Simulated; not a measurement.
# O4K2F2S2, PBE: a self-consistent calculation at fixed positions

Program: an electronic-structure code (development build), plane waves with its own PAW datasets. The cell matches entry 1521393 of the Crystallography Open Database, at 1.043 times its volume per atom.

## Input

Lengths are in Å, energies in eV and positions fractional. Keys for the starting density, mixing and convergence are left out.

```yaml
crystal:
  lattice:
    - [7.06127, 0.0, 0.0]
    - [0.0, 5.743748, 0.0]
    - [-1.438736, 0.0, 4.500023]
  atoms:
    - { symbol: O, position: [0.6891, 0.0363, 0.3323] }
    - { symbol: O, position: [0.3109, 0.5363, 0.6677] }
    - { symbol: O, position: [0.3109, 0.9637, 0.6677] }
    - { symbol: O, position: [0.6891, 0.4637, 0.3323] }
    - { symbol: K, position: [0.2894, 0.25, 0.1517] }
    - { symbol: K, position: [0.7106, 0.75, 0.8483] }
    - { symbol: F, position: [0.8814, 0.25, 0.7818] }
    - { symbol: F, position: [0.1186, 0.75, 0.2182] }
    - { symbol: S, position: [0.8278, 0.25, 0.4245] }
    - { symbol: S, position: [0.1722, 0.75, 0.5755] }
kpoints:
  mp_grid: { grid: [3, 3, 4], shift: [0.5, 0.0, 0.0] }
magnetization:
  spin_polarized: false
scf:
  occupations: { method: fermi_dirac }
  lower_state_search: "off"
hamiltonian:
  pseudopotentials: { kind: paw }
  xc: pbe
basis:
  ecutwfc: 420
```

## Result

- Free energy: -8767.9236 eV per cell, -876.7924 eV per atom (its zero depends on the PAW datasets)
- Energy extrapolated to zero smearing: -8767.9236 eV per cell
- Valence electrons: 68
- k-points at the start of the run: 14
- Spin: not polarised

Electrons near each atom are the smooth valence density's integral over a sphere (radii in Å: O 0.95, K 1.40, F 0.96, S 1.32). The spheres may overlap, only waves up to 11 Å⁻¹ are summed, and the values aren't ionic charges.

| Atom | Electrons |
|---|---|
| O 1 | 5.79 |
| O 2 | 5.79 |
| O 3 | 5.79 |
| O 4 | 5.79 |
| K 5 | 7.81 |
| K 6 | 7.81 |
| F 7 | 6.80 |
| F 8 | 6.80 |
| S 9 | 7.67 |
| S 10 | 7.67 |

Long-wave Fourier components of the smooth valence density, as its integral over the cell times exp(-iG·r), in electrons:

| h k l | d, Å | Re | Im |
|---|---|---|---|
| 1 0 0 | 6.726 | 1.94 | 0.00 |
| 0 0 1 | 4.500 | -7.30 | 0.00 |
| 1 0 -1 | 4.412 | -1.03 | 0.00 |
| 1 1 0 | 4.368 | 6.59 | 0.00 |
| 1 -1 0 | 4.368 | -6.59 | 0.00 |
| 0 1 1 | 3.542 | -4.72 | 0.00 |
| 0 1 -1 | 3.542 | 4.72 | 0.00 |
| 1 1 -1 | 3.499 | -22.1 | 0.00 |
| 1 -1 -1 | 3.499 | 22.1 | 0.00 |
| 2 0 0 | 3.363 | -25.6 | 0.00 |
| 1 0 1 | 3.304 | 2.64 | 0.00 |
| 2 0 -1 | 3.202 | 19.6 | 0.00 |
| 2 1 0 | 2.902 | 16.1 | 0.00 |
| 2 -1 0 | 2.902 | -16.1 | 0.00 |

This state isn't known to be the ground state.
